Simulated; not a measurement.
# FeSiCr2S4, RPBE with spin-orbit coupling: a self-consistent calculation at fixed positions

Program: an electronic-structure code (development build), plane waves with its own PAW datasets. The cell is a known structure type with other elements put in, at an estimated volume. It was generated, and needn't be a real material.

## Input

Lengths are in Å, energies in eV and positions fractional. Keys for the starting density, mixing and convergence are left out.

```yaml
crystal:
  lattice:
    - [0.0, 5.30776299, 0.0]
    - [5.30776299, 0.0, 0.0]
    - [2.6538815, 2.6538815, -5.20048715]
  atoms:
    - { symbol: Fe, position: [0.0, 0.0, 0.0], spin: 4, spin_axis: [0.4138, 0.4138, -0.81088] }
    - { symbol: Si, position: [0.5, 0.5, 0.0] }
    - { symbol: Cr, position: [0.75, 0.25, 0.5], spin: -3, spin_axis: [0.4138, 0.4138, -0.81088] }
    - { symbol: Cr, position: [0.25, 0.75, 0.5], spin: 3, spin_axis: [0.4138, 0.4138, -0.81088] }
    - { symbol: S, position: [0.3931, 0.3931, 0.7534] }
    - { symbol: S, position: [0.6069, 0.1465, 0.2466] }
    - { symbol: S, position: [0.8535, 0.8535, 0.7534] }
    - { symbol: S, position: [0.1465, 0.6069, 0.2466] }
kpoints:
  mp_grid: { grid: [4, 4, 4], shift: [0.0, 0.0, 0.5] }
magnetization:
  noncollinear: true
  spin_orbit: true
scf:
  occupations: { method: fermi_dirac }
hamiltonian:
  pseudopotentials: { kind: paw_fr }
  xc: rpbe
basis:
  ecutwfc: 420
```

## Result

- Free energy: -15513.6050 eV per cell, -1939.2006 eV per atom (its zero depends on the PAW datasets)
- Energy extrapolated to zero smearing: -15513.5236 eV per cell
- Valence electrons: 72
- k-points at the start of the run: 64
- Spin: spinor wavefunctions
- Total spin moment of the cell: about (2.5, 2.5, -0.1) μB

Electrons near each atom are the smooth valence density's integral over a sphere (radii in Å: Fe 1.40, Si 1.40, Cr 1.40, S 1.32). The spheres may overlap, only waves up to 11 Å⁻¹ are summed, and the values aren't ionic charges. The spin moments are the program's own, under a smooth weight round each atom that overlaps its neighbours', so an atom can show some of a neighbour's spin and they needn't add up to the total.

| Atom | Electrons | Spin moment (x, y, z), μB |
|---|---|---|
| Fe 1 | 15.36 | 1.98, 1.97, -0.12 |
| Si 2 | 4.00 | 0.02, 0.01, 0.00 |
| Cr 3 | 13.51 | -2.05, -2.06, 0.11 |
| Cr 4 | 13.52 | 2.17, 2.21, -0.11 |
| S 5 | 5.67 | 0.04, 0.04, 0.00 |
| S 6 | 5.67 | 0.04, 0.04, 0.00 |
| S 7 | 5.67 | 0.04, 0.04, 0.00 |
| S 8 | 5.67 | 0.04, 0.04, 0.00 |

Long-wave Fourier components of the smooth valence density, as its integral over the cell times exp(-iG·r), in electrons:

| h k l | d, Å | Re | Im |
|---|---|---|---|
| 0 0 1 | 5.200 | -7.06 | 0.00 |
| 0 1 1 | 4.728 | 9.89 | -0.01 |
| 1 0 1 | 4.728 | 9.89 | 0.01 |
| 0 1 0 | 4.728 | 9.89 | 0.01 |
| 1 0 0 | 4.728 | 9.89 | -0.01 |
| 1 1 1 | 3.753 | -6.80 | 0.00 |
| 1 -1 0 | 3.753 | -6.80 | 0.00 |
| 1 1 2 | 3.043 | 31.5 | -10.6 |
| 1 -1 1 | 3.043 | 31.5 | 10.6 |
| 1 -1 -1 | 3.043 | 31.5 | -10.6 |
| 1 1 0 | 3.043 | 31.5 | 10.6 |
| 0 1 2 | 2.903 | 11.2 | 0.02 |
| 1 0 2 | 2.903 | 11.2 | -0.02 |
| 0 1 -1 | 2.903 | 11.2 | -0.02 |

This state isn't known to be the ground state.
